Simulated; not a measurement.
# CdK4P2, PBE: a self-consistent calculation at fixed positions

Program: an electronic-structure code (development build), plane waves with its own PAW datasets. The cell is a known structure type with other elements put in, at an estimated volume. It was generated, and needn't be a real material.

## Input

Lengths are in Å, energies in eV and positions fractional. Keys for the starting density, mixing and convergence are left out.

```yaml
crystal:
  lattice:
    - [3.255009, 5.637841, 0.0]
    - [-3.255009, 5.637841, 0.0]
    - [-3.255009, 1.879277, 10.307247]
  atoms:
    - { symbol: Cd, position: [0.0, 0.0, 0.0] }
    - { symbol: K, position: [0.3921, 0.2158, 0.1763] }
    - { symbol: K, position: [0.6079, 0.7842, 0.8237] }
    - { symbol: P, position: [0.0884, 0.8232, 0.2652] }
    - { symbol: P, position: [0.9116, 0.1768, 0.7348] }
    - { symbol: K, position: [0.208, 0.584, 0.624] }
    - { symbol: K, position: [0.792, 0.416, 0.376] }
kpoints:
  mp_grid: { grid: [3, 4, 2], shift: [0.5, 0.0, 0.5] }
magnetization:
  spin_polarized: false
scf:
  occupations: { method: cold, width: 0.1084 }
  lower_state_search: "off"
hamiltonian:
  pseudopotentials: { kind: paw }
  xc: pbe
basis:
  ecutwfc: 420
```

## Result

- Free energy: -15917.8826 eV per cell, -2273.9832 eV per atom (its zero depends on the PAW datasets)
- Energy extrapolated to zero smearing: -15917.8826 eV per cell
- Valence electrons: 66
- k-points at the start of the run: 12
- Spin: not polarised

Electrons near each atom are the smooth valence density's integral over a sphere (radii in Å: Cd 1.40, K 1.40, P 1.39). The spheres may overlap, only waves up to 11 Å⁻¹ are summed, and the values aren't ionic charges.

| Atom | Electrons |
|---|---|
| Cd 1 | 18.61 |
| K 2 | 7.78 |
| K 3 | 7.78 |
| P 4 | 4.07 |
| P 5 | 4.07 |
| K 6 | 7.78 |
| K 7 | 7.78 |

Long-wave Fourier components of the smooth valence density, as its integral over the cell times exp(-iG·r), in electrons:

| h k l | d, Å | Re | Im |
|---|---|---|---|
| 0 0 1 | 10.307 | 13.9 | 0.00 |
| 0 1 1 | 5.546 | 17.0 | 0.00 |
| 1 1 0 | 5.546 | 17.0 | 0.00 |
| 1 0 0 | 5.546 | 17.0 | 0.00 |
| 0 1 0 | 5.297 | 11.6 | 0.00 |
| 1 1 1 | 5.297 | 11.6 | 0.00 |
| 1 0 -1 | 5.297 | 11.6 | 0.00 |
| 0 0 2 | 5.154 | 1.08 | 0.00 |
| 0 1 2 | 4.555 | 6.85 | 0.00 |
| 1 1 -1 | 4.555 | 6.85 | 0.00 |
| 1 0 1 | 4.555 | 6.85 | 0.00 |
| 1 0 -2 | 4.166 | 34.7 | 0.00 |
| 1 1 2 | 4.166 | 34.7 | 0.00 |
| 0 1 -1 | 4.166 | 34.7 | 0.00 |

This state isn't known to be the ground state.
